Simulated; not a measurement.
# Cs2Ni2Br6, a composed functional: a self-consistent calculation at fixed positions

Program: an electronic-structure code (development build), plane waves with its own PAW datasets. The cell matches entry 1562944 of the Crystallography Open Database, at 0.973 times its volume per atom.

## Input

Lengths are in Å, energies in eV and positions fractional. Keys for the starting density, mixing and convergence are left out.

```yaml
crystal:
  lattice:
    - [7.364483, 0.0, 0.0]
    - [-3.682241, 6.377831, 0.0]
    - [0.0, 0.0, 6.146616]
  atoms:
    - { symbol: Cs, position: [0.3333, 0.6667, 0.75] }
    - { symbol: Cs, position: [0.6666, 0.3333, 0.25] }
    - { symbol: Ni, position: [0.0, 0.0, 0.0] }
    - { symbol: Ni, position: [0.0, 0.0, 0.5] }
    - { symbol: Br, position: [0.15752, 0.31504, 0.25] }
    - { symbol: Br, position: [0.84248, 0.15752, 0.75] }
    - { symbol: Br, position: [0.68496, 0.84248, 0.25] }
    - { symbol: Br, position: [0.84248, 0.68496, 0.75] }
    - { symbol: Br, position: [0.15752, 0.84248, 0.25] }
    - { symbol: Br, position: [0.31504, 0.15752, 0.75] }
kpoints:
  mp_grid: { grid: [2, 2, 2], shift: [0, 0, 0] }
magnetization:
  spin_polarized: false
scf:
  occupations: { method: fermi_dirac }
hamiltonian:
  pseudopotentials: { kind: paw }
  xc:
    exchange: pbe
    correlation: pbe
    exx: { coeff: 0.382, omega: 0.101 }
total_charge: 2
basis:
  ecutwfc: 420
```

## Result

The hybrid ran on the mesh above. Its free energy and density were then corrected to a 3×3×3 mesh, by adding the change that a PBE run showed between the two meshes.

- Free energy: -39765.0567 eV per cell, -3976.5057 eV per atom (its zero depends on the PAW datasets)
- Valence electrons: 94
- k-points at the start of the run: 6
- Spin: not polarised

Electrons near each atom are the smooth valence density's integral over a sphere (radii in Å: Cs 1.40, Ni 1.38, Br 1.40). The spheres may overlap, only waves up to 11 Å⁻¹ are summed, and the values aren't ionic charges.

| Atom | Electrons |
|---|---|
| Cs 1 | 6.63 |
| Cs 2 | 6.63 |
| Ni 3 | 17.23 |
| Ni 4 | 17.23 |
| Br 5 | 5.99 |
| Br 6 | 5.98 |
| Br 7 | 5.98 |
| Br 8 | 5.99 |
| Br 9 | 5.98 |
| Br 10 | 5.98 |

Long-wave Fourier components of the smooth valence density, as its integral over the cell times exp(-iG·r), in electrons:

| h k l | d, Å | Re | Im |
|---|---|---|---|
| 0 1 0 | 6.378 | 34.5 | 0.00 |
| 1 0 0 | 6.378 | 34.5 | 0.00 |
| 1 -1 0 | 6.378 | 34.5 | 0.00 |
| 0 1 1 | 4.426 | -2.22 | 0.00 |
| 0 1 -1 | 4.426 | 2.22 | 0.00 |
| 1 0 1 | 4.426 | 2.22 | 0.00 |
| 1 0 -1 | 4.426 | -2.22 | 0.00 |
| 1 -1 1 | 4.426 | -2.22 | 0.00 |
| 1 -1 -1 | 4.426 | 2.22 | 0.00 |
| 1 1 0 | 3.682 | 29.8 | 0.00 |
| 1 -2 0 | 3.682 | 29.8 | 0.00 |
| 2 -1 0 | 3.682 | 29.8 | 0.01 |
| 0 2 0 | 3.189 | 15.0 | 0.00 |
| 2 0 0 | 3.189 | 15.0 | 0.00 |

This state isn't known to be the ground state.
